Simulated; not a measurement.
# Se2CrCu, a composed functional: a self-consistent calculation at fixed positions

Program: an electronic-structure code (development build), plane waves with its own PAW datasets. The cell is strained, with displaced atoms. It was generated, and needn't be a real material.

## Input

Lengths are in Å, energies in eV and positions fractional. Keys for the starting density, mixing and convergence are left out.

```yaml
crystal:
  lattice:
    - [3.595021, 0.093083, -0.01477]
    - [-1.716898, 3.228811, 0.046715]
    - [-1.796583, 1.125011, 6.547094]
  atoms:
    - { symbol: Se, position: [0.23474, 0.710426, 0.791785], spin: 0.0 }
    - { symbol: Cr, position: [0.039206, 0.028108, 0.998956], spin: 3.0 }
    - { symbol: Cu, position: [0.150694, 0.89216, 0.446111], spin: 1.0 }
    - { symbol: Se, position: [0.747843, 0.266004, 0.207727], spin: 0.0 }
kpoints:
  mp_grid: { grid: [6, 6, 3], shift: [0, 0, 0] }
magnetization:
  spin_polarized: true
scf:
  occupations: { method: fermi_dirac }
hamiltonian:
  pseudopotentials: { kind: paw }
  xc: { preset: r2scan0, exx: 0.264 }
basis:
  ecutwfc: 500
```

## Result

- Free energy: -20967.2122 eV per cell, -5241.8030 eV per atom (its zero depends on the PAW datasets)
- Energy extrapolated to zero smearing: -20967.2122 eV per cell
- Valence electrons: 65
- k-points at the start of the run: 56
- Spin: collinear
- Total spin moment of the cell: about 3.0 μB

Electrons near each atom are the smooth valence density's integral over a sphere (radii in Å: Se 1.40, Cr 1.40, Cu 1.40). The spheres may overlap, only waves up to 11 Å⁻¹ are summed, and the values aren't ionic charges. The spin moments are the program's own, from other spheres that don't overlap.

| Atom | Electrons | Spin moment, μB |
|---|---|---|
| Se 1 | 15.30 | -0.11 |
| Cr 2 | 13.29 | 2.94 |
| Cu 3 | 18.50 | -0.02 |
| Se 4 | 15.28 | -0.08 |

Long-wave Fourier components of the smooth valence density, as its integral over the cell times exp(-iG·r), in electrons:

| h k l | d, Å | Re | Im |
|---|---|---|---|
| 0 0 1 | 6.525 | 3.40 | -5.77 |
| 0 0 2 | 3.263 | 1.76 | 9.55 |
| 0 1 0 | 3.214 | 17.4 | 7.43 |
| 1 0 0 | 3.177 | 19.1 | -14.4 |
| 0 1 1 | 3.126 | -20.7 | -16.0 |
| 1 -1 -1 | 3.055 | 12.1 | 13.0 |
| 1 0 -1 | 3.053 | -16.1 | 10.7 |
| 1 -1 0 | 2.925 | -12.9 | -14.7 |
| 1 0 1 | 2.694 | 16.7 | 6.97 |
| 0 1 -1 | 2.689 | 13.6 | -4.88 |
| 1 -1 -2 | 2.632 | 17.6 | -11.4 |
| 0 1 2 | 2.541 | 4.35 | 11.3 |
| 1 0 -2 | 2.481 | -3.11 | -15.9 |
| 1 -1 1 | 2.400 | -2.97 | 12.1 |

This state isn't known to be the ground state.
